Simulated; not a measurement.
# Ge2Zr2S2, PBE: a self-consistent calculation at fixed positions

Program: an electronic-structure code (development build), plane waves with its own PAW datasets. The cell is strained, with displaced atoms. It was generated, and needn't be a real material.

## Input

Lengths are in Å, energies in eV and positions fractional. Keys for the starting density, mixing and convergence are left out.

```yaml
crystal:
  lattice:
    - [3.463932, -0.002154, -0.0408]
    - [-0.002154, 3.479396, 0.029426]
    - [-0.090415, 0.065209, 8.009051]
  atoms:
    - { symbol: Ge, position: [0.009514, 0.992879, 0.012834] }
    - { symbol: Ge, position: [0.519742, 0.522608, 0.006077] }
    - { symbol: Zr, position: [0.002009, 0.504888, 0.288351] }
    - { symbol: Zr, position: [0.484722, 0.020477, 0.722961] }
    - { symbol: S, position: [0.003887, 0.47857, 0.614992] }
    - { symbol: S, position: [0.496605, 0.989474, 0.381739] }
kpoints:
  mp_grid: { grid: [5, 5, 3], shift: [0.0, 0.5, 0.5] }
magnetization:
  spin_polarized: false
scf:
  occupations: { method: fermi_dirac }
  lower_state_search: "off"
hamiltonian:
  pseudopotentials: { kind: paw }
  xc: pbe
basis:
  ecutwfc: 420
```

## Result

- Free energy: -18767.8272 eV per cell, -3127.9712 eV per atom (its zero depends on the PAW datasets)
- Energy extrapolated to zero smearing: -18767.8157 eV per cell
- Valence electrons: 64
- k-points at the start of the run: 38
- Spin: not polarised

Electrons near each atom are the smooth valence density's integral over a sphere (radii in Å: Ge 1.40, Zr 1.40, S 1.32). The spheres may overlap, only waves up to 11 Å⁻¹ are summed, and the values aren't ionic charges.

| Atom | Electrons |
|---|---|
| Ge 1 | 13.47 |
| Ge 2 | 13.47 |
| Zr 3 | 10.25 |
| Zr 4 | 10.16 |
| S 5 | 5.63 |
| S 6 | 5.63 |

Long-wave Fourier components of the smooth valence density, as its integral over the cell times exp(-iG·r), in electrons:

| h k l | d, Å | Re | Im |
|---|---|---|---|
| 0 0 1 | 8.007 | 14.0 | -1.49 |
| 0 0 2 | 4.003 | 8.57 | -1.60 |
| 0 1 0 | 3.479 | 0.04 | 1.05 |
| 1 0 0 | 3.463 | 0.11 | -0.24 |
| 0 1 1 | 3.210 | 2.06 | 10.2 |
| 1 0 -1 | 3.206 | -0.99 | 9.84 |
| 0 1 -1 | 3.172 | -0.96 | -5.89 |
| 1 0 1 | 3.152 | 0.09 | -7.95 |
| 0 0 3 | 2.669 | 25.9 | -3.71 |
| 1 0 -2 | 2.650 | 0.44 | 2.04 |
| 0 1 2 | 2.648 | -0.90 | 1.53 |
| 0 1 -2 | 2.605 | 0.24 | 2.76 |
| 1 0 2 | 2.590 | 0.16 | 0.23 |
| 1 -1 0 | 2.456 | 4.70 | -1.47 |

This state isn't known to be the ground state.
